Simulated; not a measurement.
# CoLaO3, PBEsol: a self-consistent calculation at fixed positions

Program: an electronic-structure code (development build), plane waves with its own PAW datasets. The cell is a known structure type with other elements put in, at an estimated volume. It was generated, and needn't be a real material.

## Input

Lengths are in Å, energies in eV and positions fractional. Keys for the starting density, mixing and convergence are left out.

```yaml
crystal:
  lattice:
    - [3.804129, 0.0, 0.0]
    - [0.0, 3.804129, 0.0]
    - [0.0, 0.0, 3.804129]
  atoms:
    - { symbol: Co, position: [0.5, 0.5, 0.5] }
    - { symbol: La, position: [0.0, 0.0, 0.0] }
    - { symbol: O, position: [0.5, 0.5, 0.0] }
    - { symbol: O, position: [0.0, 0.5, 0.5] }
    - { symbol: O, position: [0.5, 0.0, 0.5] }
kpoints:
  mp_grid: { grid: [5, 5, 5], shift: [0.0, 0.0, 0.0] }
magnetization:
  spin_polarized: false
scf:
  occupations: { method: gaussian, width: 0.0127 }
  lower_state_search: "off"
hamiltonian:
  pseudopotentials: { kind: paw }
  xc: pbesol
basis:
  ecutwfc: 420
```

## Result

- Free energy: -12940.5006 eV per cell, -2588.1001 eV per atom (its zero depends on the PAW datasets)
- Energy extrapolated to zero smearing: -12940.5003 eV per cell
- Valence electrons: 46
- k-points at the start of the run: 10
- Spin: not polarised

Electrons near each atom are the smooth valence density's integral over a sphere (radii in Å: Co 1.39, La 1.40, O 0.95). The spheres may overlap, only waves up to 11 Å⁻¹ are summed, and the values aren't ionic charges.

| Atom | Electrons |
|---|---|
| Co 1 | 18.00 |
| La 2 | 8.18 |
| O 3 | 5.68 |
| O 4 | 5.68 |
| O 5 | 5.68 |

Long-wave Fourier components of the smooth valence density, as its integral over the cell times exp(-iG·r), in electrons:

| h k l | d, Å | Re | Im |
|---|---|---|---|
| 0 0 1 | 3.804 | -13.2 | 0.00 |
| 0 1 0 | 3.804 | -13.2 | 0.00 |
| 1 0 0 | 3.804 | -13.2 | 0.00 |
| 0 1 1 | 2.690 | 10.9 | 0.00 |
| 0 1 -1 | 2.690 | 10.9 | 0.00 |
| 1 0 1 | 2.690 | 10.9 | 0.00 |
| 1 0 -1 | 2.690 | 10.9 | 0.00 |
| 1 1 0 | 2.690 | 10.9 | 0.00 |
| 1 -1 0 | 2.690 | 10.9 | 0.00 |
| 1 1 1 | 2.196 | 1.85 | 0.00 |
| 1 1 -1 | 2.196 | 1.85 | 0.00 |
| 1 -1 1 | 2.196 | 1.85 | 0.00 |
| 1 -1 -1 | 2.196 | 1.85 | 0.00 |
| 0 0 2 | 1.902 | 18.6 | 0.00 |

This state isn't known to be the ground state.
